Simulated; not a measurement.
# K2PtCl6, PBEsol: a self-consistent calculation at fixed positions

Program: an electronic-structure code (development build), plane waves with its own PAW datasets. The cell is disordered. It was generated, and needn't be a real material.

## Input

Lengths are in Å, energies in eV and positions fractional. Keys for the starting density, mixing and convergence are left out.

```yaml
crystal:
  lattice:
    - [7.596874, 0.433614, 0.274853]
    - [0.29096, 4.923139, 0.136019]
    - [0.062299, -0.05327, 6.979481]
  atoms:
    - { symbol: K, position: [0.770827, 0.040671, 0.316973] }
    - { symbol: K, position: [0.082081, 0.474108, 0.61264] }
    - { symbol: Pt, position: [0.495199, 0.071863, 0.913511] }
    - { symbol: Cl, position: [0.421602, 0.838086, 0.557638] }
    - { symbol: Cl, position: [0.039764, 0.442647, 0.090561] }
    - { symbol: Cl, position: [0.37877, 0.572661, 0.108643] }
    - { symbol: Cl, position: [0.872367, 0.00524, 0.848517] }
    - { symbol: Cl, position: [0.274232, 0.088747, 0.25758] }
    - { symbol: Cl, position: [0.709424, 0.51574, 0.961025] }
kpoints:
  mp_grid: { grid: [3, 4, 3], shift: [0.5, 0.5, 0.0] }
magnetization:
  spin_polarized: false
scf:
  occupations: { method: methfessel_paxton, width: 0.018 }
  lower_state_search: "off"
hamiltonian:
  pseudopotentials: { kind: paw }
  xc: pbesol
basis:
  ecutwfc: 420
```

## Result

- Free energy: -21782.8151 eV per cell, -2420.3128 eV per atom (its zero depends on the PAW datasets)
- Energy extrapolated to zero smearing: -21782.8151 eV per cell
- Valence electrons: 78
- k-points at the start of the run: 18
- Spin: not polarised

Electrons near each atom are the smooth valence density's integral over a sphere (radii in Å: K 1.40, Pt 1.40, Cl 1.28). The spheres may overlap, only waves up to 11 Å⁻¹ are summed, and the values aren't ionic charges.

| Atom | Electrons |
|---|---|
| K 1 | 7.78 |
| K 2 | 7.79 |
| Pt 3 | 16.44 |
| Cl 4 | 6.07 |
| Cl 5 | 6.06 |
| Cl 6 | 6.01 |
| Cl 7 | 6.12 |
| Cl 8 | 6.04 |
| Cl 9 | 6.01 |

Long-wave Fourier components of the smooth valence density, as the integral over the cell of the density times exp(-iG·r), in electrons:

| h k l | d, Å | Re | Im |
|---|---|---|---|
| 1 0 0 | 7.555 | -10.8 | -1.10 |
| 0 0 1 | 6.972 | 18.5 | 1.82 |
| 1 0 1 | 5.236 | -14.2 | 2.63 |
| 1 0 -1 | 5.019 | -7.13 | 8.58 |
| 0 1 0 | 4.899 | 10.8 | -6.61 |
| 1 1 0 | 4.347 | -15.6 | 4.63 |
| 0 1 1 | 4.038 | -0.19 | -5.17 |
| 0 1 -1 | 3.980 | 2.46 | -8.12 |
| 1 -1 0 | 3.909 | -16.8 | 8.10 |
| 2 0 0 | 3.778 | 8.62 | 6.93 |
| 1 1 1 | 3.754 | -5.87 | -3.14 |
| 1 1 -1 | 3.627 | -2.39 | 9.40 |
| 0 0 2 | 3.486 | 6.49 | 4.99 |
| 1 -1 1 | 3.424 | 2.18 | -15.5 |

This state isn't known to be the ground state.
